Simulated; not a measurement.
# Na4Os12, PBE: a self-consistent calculation at fixed positions

Program: an electronic-structure code (development build), plane waves with its own PAW datasets. The cell is disordered. It was generated, and needn't be a real material.

## Input

Lengths are in Å, energies in eV and positions fractional. Keys for the starting density, mixing and convergence are left out.

```yaml
crystal:
  lattice:
    - [7.054752, 0.604225, 1.37258]
    - [-0.488802, 7.05441, 0.610393]
    - [-0.918826, -0.408638, 6.400037]
  atoms:
    - { symbol: Na, position: [0.592143, 0.887005, 0.008196] }
    - { symbol: Na, position: [0.77777, 0.545576, 0.814463] }
    - { symbol: Na, position: [0.921148, 0.249718, 0.11702] }
    - { symbol: Na, position: [0.189251, 0.56845, 0.8038] }
    - { symbol: Os, position: [0.981938, 0.895833, 0.92605] }
    - { symbol: Os, position: [0.425935, 0.475446, 0.46108] }
    - { symbol: Os, position: [0.268887, 0.717084, 0.184504] }
    - { symbol: Os, position: [0.469917, 0.405011, 0.053702] }
    - { symbol: Os, position: [0.170958, 0.88954, 0.536096] }
    - { symbol: Os, position: [0.738533, 0.265024, 0.512501] }
    - { symbol: Os, position: [0.284672, 0.098001, 0.197923] }
    - { symbol: Os, position: [0.02947, 0.502935, 0.418835] }
    - { symbol: Os, position: [0.852477, 0.895398, 0.326256] }
    - { symbol: Os, position: [0.431419, 0.166343, 0.740304] }
    - { symbol: Os, position: [0.556751, 0.807939, 0.581971] }
    - { symbol: Os, position: [0.06023, 0.215528, 0.703828] }
kpoints:
  mp_grid: { grid: [3, 3, 3], shift: [0.0, 0.5, 0.0] }
magnetization:
  spin_polarized: false
scf:
  occupations: { method: fermi_dirac }
  lower_state_search: "off"
hamiltonian:
  pseudopotentials: { kind: paw }
  xc: pbe
basis:
  ecutwfc: 420
```

## Result

- Free energy: -142534.1327 eV per cell, -8908.3833 eV per atom (its zero depends on the PAW datasets)
- Energy extrapolated to zero smearing: -142533.7617 eV per cell
- Valence electrons: 228
- k-points at the start of the run: 14
- Spin: not polarised

Electrons near each atom are the smooth valence density's integral over a sphere (radii in Å: Na 1.40, Os 1.40). The spheres may overlap, only waves up to 11 Å⁻¹ are summed, and the values aren't ionic charges.

| Atom | Electrons |
|---|---|
| Na 1 | 8.56 |
| Na 2 | 8.48 |
| Na 3 | 8.57 |
| Na 4 | 8.69 |
| Os 5 | 14.50 |
| Os 6 | 14.56 |
| Os 7 | 14.64 |
| Os 8 | 14.54 |
| Os 9 | 14.60 |
| Os 10 | 14.51 |
| Os 11 | 14.40 |
| Os 12 | 14.50 |
| Os 13 | 14.45 |
| Os 14 | 14.53 |
| Os 15 | 14.43 |
| Os 16 | 14.63 |

Long-wave Fourier components of the smooth valence density, as its integral over the cell times exp(-iG·r), in electrons:

| h k l | d, Å | Re | Im |
|---|---|---|---|
| 1 0 0 | 7.202 | 2.84 | -22.5 |
| 0 1 0 | 7.091 | 6.91 | -1.92 |
| 0 0 1 | 6.469 | -20.7 | 0.81 |
| 1 1 0 | 5.133 | 16.1 | 6.46 |
| 1 -1 0 | 4.976 | 7.53 | -1.82 |
| 1 0 1 | 4.919 | -9.33 | -4.94 |
| 0 1 1 | 4.854 | 18.5 | 1.02 |
| 1 0 -1 | 4.713 | 3.90 | -2.05 |
| 0 1 -1 | 4.708 | -3.74 | 0.49 |
| 1 1 1 | 4.128 | 7.69 | -6.38 |
| 1 -1 1 | 3.960 | 20.4 | -4.77 |
| 1 -1 -1 | 3.929 | 10.5 | -7.67 |
| 1 1 -1 | 3.921 | -11.8 | 21.7 |
| 2 0 0 | 3.601 | 14.8 | 8.42 |

This state isn't known to be the ground state.
